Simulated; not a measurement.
# Cu3AsSe4, PBE: a self-consistent calculation at fixed positions

Program: an electronic-structure code (development build), plane waves with its own PAW datasets. The cell is a known structure type with other elements put in, at an estimated volume. It was generated, and needn't be a real material.

## Input

Lengths are in Å, energies in eV and positions fractional. Keys for the starting density, mixing and convergence are left out.

```yaml
crystal:
  lattice:
    - [0.0, 5.660227, 0.0]
    - [5.660227, 0.0, 0.0]
    - [2.830113, 2.830113, -5.639329]
  atoms:
    - { symbol: Cu, position: [0.5, 0.5, 0.0] }
    - { symbol: As, position: [0.0, 0.0, 0.0] }
    - { symbol: Se, position: [0.61081, 0.61081, 0.26258] }
    - { symbol: Se, position: [0.38919, 0.87339, 0.73742] }
    - { symbol: Se, position: [0.12661, 0.12661, 0.26258] }
    - { symbol: Se, position: [0.87339, 0.38919, 0.73742] }
    - { symbol: Cu, position: [0.75, 0.25, 0.5] }
    - { symbol: Cu, position: [0.25, 0.75, 0.5] }
kpoints:
  mp_grid: { grid: [4, 4, 3], shift: [0.5, 0.5, 0.5] }
magnetization:
  spin_polarized: false
scf:
  occupations: { method: fermi_dirac }
  lower_state_search: "off"
hamiltonian:
  pseudopotentials: { kind: paw }
  xc: pbe
basis:
  ecutwfc: 420
```

## Result

- Free energy: -46609.2153 eV per cell, -5826.1519 eV per atom (its zero depends on the PAW datasets)
- Energy extrapolated to zero smearing: -46609.1518 eV per cell
- Valence electrons: 136
- k-points at the start of the run: 16
- Spin: not polarised

Electrons near each atom are the smooth valence density's integral over a sphere (radii in Å: Cu 1.40, As 1.40, Se 1.40). The spheres may overlap, only waves up to 11 Å⁻¹ are summed, and the values aren't ionic charges.

| Atom | Electrons |
|---|---|
| Cu 1 | 18.49 |
| As 2 | 13.77 |
| Se 3 | 15.04 |
| Se 4 | 15.04 |
| Se 5 | 15.04 |
| Se 6 | 15.04 |
| Cu 7 | 18.55 |
| Cu 8 | 18.55 |

Long-wave Fourier components of the smooth valence density, as its integral over the cell times exp(-iG·r), in electrons:

| h k l | d, Å | Re | Im |
|---|---|---|---|
| 0 0 1 | 5.639 | -8.86 | 0.00 |
| 0 1 0 | 5.059 | -6.34 | 0.00 |
| 0 1 1 | 5.059 | -6.34 | 0.00 |
| 1 0 0 | 5.059 | -6.34 | 0.00 |
| 1 0 1 | 5.059 | -6.34 | 0.00 |
| 1 1 1 | 4.002 | -4.56 | 0.00 |
| 1 -1 0 | 4.002 | -4.56 | 0.00 |
| 1 1 0 | 3.264 | 55.7 | -45.4 |
| 1 -1 1 | 3.264 | 55.7 | -45.5 |
| 1 -1 -1 | 3.264 | 55.7 | 45.5 |
| 1 1 2 | 3.264 | 55.7 | 45.4 |
| 0 1 2 | 3.132 | -2.96 | 0.00 |
| 0 1 -1 | 3.132 | -2.97 | 0.00 |
| 1 0 2 | 3.132 | -2.96 | 0.00 |

This state isn't known to be the ground state.
